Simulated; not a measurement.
# Si2EuCu2, PBE: a self-consistent calculation at fixed positions

Program: an electronic-structure code (development build), plane waves with its own PAW datasets. The cell is a known structure type with other elements put in, then strained and with its atoms displaced. It was generated, and needn't be a real material.

## Input

Lengths are in Å, energies in eV and positions fractional. Keys for the starting density, mixing and convergence are left out.

```yaml
crystal:
  lattice:
    - [0.013278, 4.325863, -0.085373]
    - [4.298825, 0.013278, -0.090174]
    - [2.268616, 2.276142, -5.30714]
  atoms:
    - { symbol: Si, position: [0.386888, 0.373012, 0.241137] }
    - { symbol: Si, position: [0.6049, 0.622329, 0.778175] }
    - { symbol: Eu, position: [0.008594, 0.988594, 0.997049] }
    - { symbol: Cu, position: [0.752209, 0.255036, 0.491011] }
    - { symbol: Cu, position: [0.238122, 0.751305, 0.509492] }
kpoints:
  mp_grid: { grid: [5, 5, 4], shift: [0.5, 0.5, 0.0] }
magnetization:
  spin_polarized: false
scf:
  occupations: { method: fermi_dirac }
  lower_state_search: "off"
hamiltonian:
  pseudopotentials: { kind: paw }
  xc: pbe
basis:
  ecutwfc: 420
```

## Result

- Free energy: -23283.8282 eV per cell, -4656.7656 eV per atom (its zero depends on the PAW datasets)
- Energy extrapolated to zero smearing: -23283.3851 eV per cell
- Valence electrons: 63
- k-points at the start of the run: 51
- Spin: not polarised

Electrons near each atom are the smooth valence density's integral over a sphere (radii in Å: Si 1.40, Eu 1.40, Cu 1.40). The spheres may overlap, only waves up to 11 Å⁻¹ are summed, and the values aren't ionic charges.

| Atom | Electrons |
|---|---|
| Si 1 | 3.32 |
| Si 2 | 3.29 |
| Eu 3 | 14.65 |
| Cu 4 | 18.46 |
| Cu 5 | 18.46 |

Long-wave Fourier components of the smooth valence density, as the integral over the cell of the density times exp(-iG·r), in electrons:

| h k l | d, Å | Re | Im |
|---|---|---|---|
| 0 0 1 | 5.213 | -20.2 | 0.27 |
| 1 0 1 | 4.051 | 9.52 | -0.32 |
| 0 1 1 | 4.032 | 7.25 | 1.27 |
| 1 0 0 | 3.938 | 10.2 | -0.68 |
| 0 1 0 | 3.914 | 8.61 | 0.82 |
| 1 1 1 | 3.055 | -17.4 | 0.05 |
| 1 -1 0 | 3.040 | -17.5 | -2.67 |
| 1 0 2 | 2.763 | 7.85 | -0.30 |
| 0 1 2 | 2.760 | 12.6 | 0.81 |
| 1 1 2 | 2.705 | 36.5 | 0.66 |
| 1 0 -1 | 2.657 | 6.40 | -0.65 |
| 0 1 -1 | 2.647 | 11.2 | 0.48 |
| 1 -1 -1 | 2.628 | 35.7 | 0.23 |
| 1 -1 1 | 2.624 | 35.5 | 0.43 |

This state isn't known to be the ground state. Spin polarisation was switched off, and a magnetic state may lie much lower.
